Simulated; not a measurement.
# Hg2S2Sb2, PBE with spin-orbit coupling: a self-consistent calculation at fixed positions

Program: an electronic-structure code (development build), plane waves with its own PAW datasets. The cell is a known structure type with other elements put in, then strained and with its atoms displaced. It was generated, and needn't be a real material.

## Input

Lengths are in Å, energies in eV and positions fractional. Keys for the starting density, mixing and convergence are left out.

```yaml
crystal:
  lattice:
    - [4.751343, 0.000142, 0.00169]
    - [-2.375548, 4.113244, -0.000801]
    - [0.002536, 7.6e-05, 7.116247]
  atoms:
    - { symbol: Hg, position: [0.334074, 0.675713, 0.240277] }
    - { symbol: Hg, position: [0.65593, 0.343831, 0.737307] }
    - { symbol: S, position: [0.042718, 0.024836, 0.976703] }
    - { symbol: S, position: [0.965453, 0.972197, 0.505403] }
    - { symbol: Sb, position: [0.355714, 0.658229, 0.746091] }
    - { symbol: Sb, position: [0.639351, 0.350312, 0.265027] }
kpoints:
  mp_grid: { grid: [5, 5, 3], shift: [0.0, 0.0, 0.0] }
magnetization:
  noncollinear: true
  spin_orbit: true
scf:
  occupations: { method: cold, width: 0.022 }
hamiltonian:
  pseudopotentials: { kind: paw_fr }
  xc: pbe
basis:
  ecutwfc: 420
```

## Result

- Free energy: -42482.9169 eV per cell, -7080.4861 eV per atom (its zero depends on the PAW datasets)
- Energy extrapolated to zero smearing: -42482.9170 eV per cell
- Valence electrons: 82
- k-points at the start of the run: 38
- Spin: spinor wavefunctions, with every site's spin moment under 0.01 μB

Electrons near each atom are the smooth valence density's integral over a sphere (radii in Å: Hg 1.40, S 1.32, Sb 1.40). The spheres may overlap, only waves up to 11 Å⁻¹ are summed, and the values aren't ionic charges.

| Atom | Electrons |
|---|---|
| Hg 1 | 18.66 |
| Hg 2 | 18.69 |
| S 3 | 5.04 |
| S 4 | 5.06 |
| Sb 5 | 12.99 |
| Sb 6 | 12.97 |

Long-wave Fourier components of the smooth valence density, as its integral over the cell times exp(-iG·r), in electrons:

| h k l | d, Å | Re | Im |
|---|---|---|---|
| 0 0 1 | 7.116 | -1.97 | 0.94 |
| 1 0 0 | 4.114 | -22.3 | -0.92 |
| 1 -1 0 | 4.114 | -12.5 | -1.85 |
| 0 1 0 | 4.113 | -20.0 | 1.35 |
| 1 0 1 | 3.563 | -7.37 | -3.75 |
| 1 -1 1 | 3.563 | 6.09 | 4.03 |
| 0 1 1 | 3.561 | 8.84 | 0.69 |
| 0 1 -1 | 3.561 | -7.03 | 1.64 |
| 1 0 -1 | 3.561 | 9.13 | -3.86 |
| 1 -1 -1 | 3.561 | -5.64 | -0.15 |
| 0 0 2 | 3.558 | -41.3 | -1.85 |
| 1 0 2 | 2.692 | 24.9 | 1.99 |
| 1 -1 2 | 2.692 | 20.3 | 2.49 |
| 0 1 2 | 2.691 | 25.7 | 0.38 |

This state isn't known to be the ground state.
